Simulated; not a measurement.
# Hg2W2O8, r2SCAN: a self-consistent calculation at fixed positions

Program: an electronic-structure code (development build), plane waves with its own PAW datasets. The cell matches entry 2010794 of the Crystallography Open Database, at 1.036 times its volume per atom.

## Input

Lengths are in Å, energies in eV and positions fractional. Keys for the starting density, mixing and convergence are left out.

```yaml
crystal:
  lattice:
    - [0.0, 6.083059, 0.0]
    - [5.74696, -3.041529, 0.0]
    - [2.048471, 0.0, -4.788888]
  atoms:
    - { symbol: Hg, position: [0.5, 0.5, 0.0] }
    - { symbol: Hg, position: [0.0, 0.5, 0.5] }
    - { symbol: W, position: [0.1879, 0.0, 0.75] }
    - { symbol: W, position: [0.8121, 0.0, 0.25] }
    - { symbol: O, position: [0.1884, 0.1932, 0.9721] }
    - { symbol: O, position: [0.9952, 0.8068, 0.5279] }
    - { symbol: O, position: [0.8116, 0.8068, 0.0279] }
    - { symbol: O, position: [0.0048, 0.1932, 0.4721] }
    - { symbol: O, position: [0.4838, 0.232, 0.5255] }
    - { symbol: O, position: [0.2518, 0.768, 0.9745] }
    - { symbol: O, position: [0.5162, 0.768, 0.4745] }
    - { symbol: O, position: [0.7482, 0.232, 0.0255] }
kpoints:
  mp_grid: { grid: [4, 4, 4], shift: [0.0, 0.0, 0.0] }
magnetization:
  spin_polarized: false
scf:
  occupations: { method: fermi_dirac }
  lower_state_search: "off"
hamiltonian:
  pseudopotentials: { kind: paw }
  xc: r2scan
basis:
  ecutwfc: 500
```

## Result

- Free energy: -52998.4411 eV per cell, -4416.5368 eV per atom (its zero depends on the PAW datasets)
- Energy extrapolated to zero smearing: -52998.4411 eV per cell
- Valence electrons: 116
- k-points at the start of the run: 24
- Spin: not polarised

Electrons near each atom are the smooth valence density's integral over a sphere (radii in Å: Hg 1.40, W 1.40, O 0.95). The spheres may overlap, only waves up to 11 Å⁻¹ are summed, and the values aren't ionic charges.

| Atom | Electrons |
|---|---|
| Hg 1 | 18.53 |
| Hg 2 | 18.53 |
| W 3 | 13.44 |
| W 4 | 13.44 |
| O 5 | 5.77 |
| O 6 | 5.77 |
| O 7 | 5.77 |
| O 8 | 5.77 |
| O 9 | 5.73 |
| O 10 | 5.73 |
| O 11 | 5.73 |
| O 12 | 5.73 |

Long-wave Fourier components of the smooth valence density, as its integral over the cell times exp(-iG·r), in electrons:

| h k l | d, Å | Re | Im |
|---|---|---|---|
| 0 1 0 | 5.284 | -1.85 | 0.00 |
| 1 0 0 | 5.272 | 12.1 | 0.00 |
| 1 -1 0 | 5.272 | 12.1 | 0.00 |
| 1 0 1 | 3.952 | -5.93 | 0.00 |
| 1 -1 -1 | 3.952 | 5.93 | 0.00 |
| 1 0 -1 | 3.242 | -40.3 | 0.00 |
| 1 -1 1 | 3.242 | 40.3 | 0.00 |
| 1 -2 -1 | 3.092 | -38.8 | 0.00 |
| 1 1 1 | 3.092 | 38.8 | 0.00 |
| 1 -2 0 | 3.048 | 8.72 | 0.00 |
| 1 1 0 | 3.048 | 8.72 | 0.00 |
| 2 -1 0 | 3.042 | -29.9 | 0.00 |
| 0 2 0 | 2.642 | 6.37 | 0.00 |
| 2 0 0 | 2.636 | 15.7 | 0.00 |

This state isn't known to be the ground state.
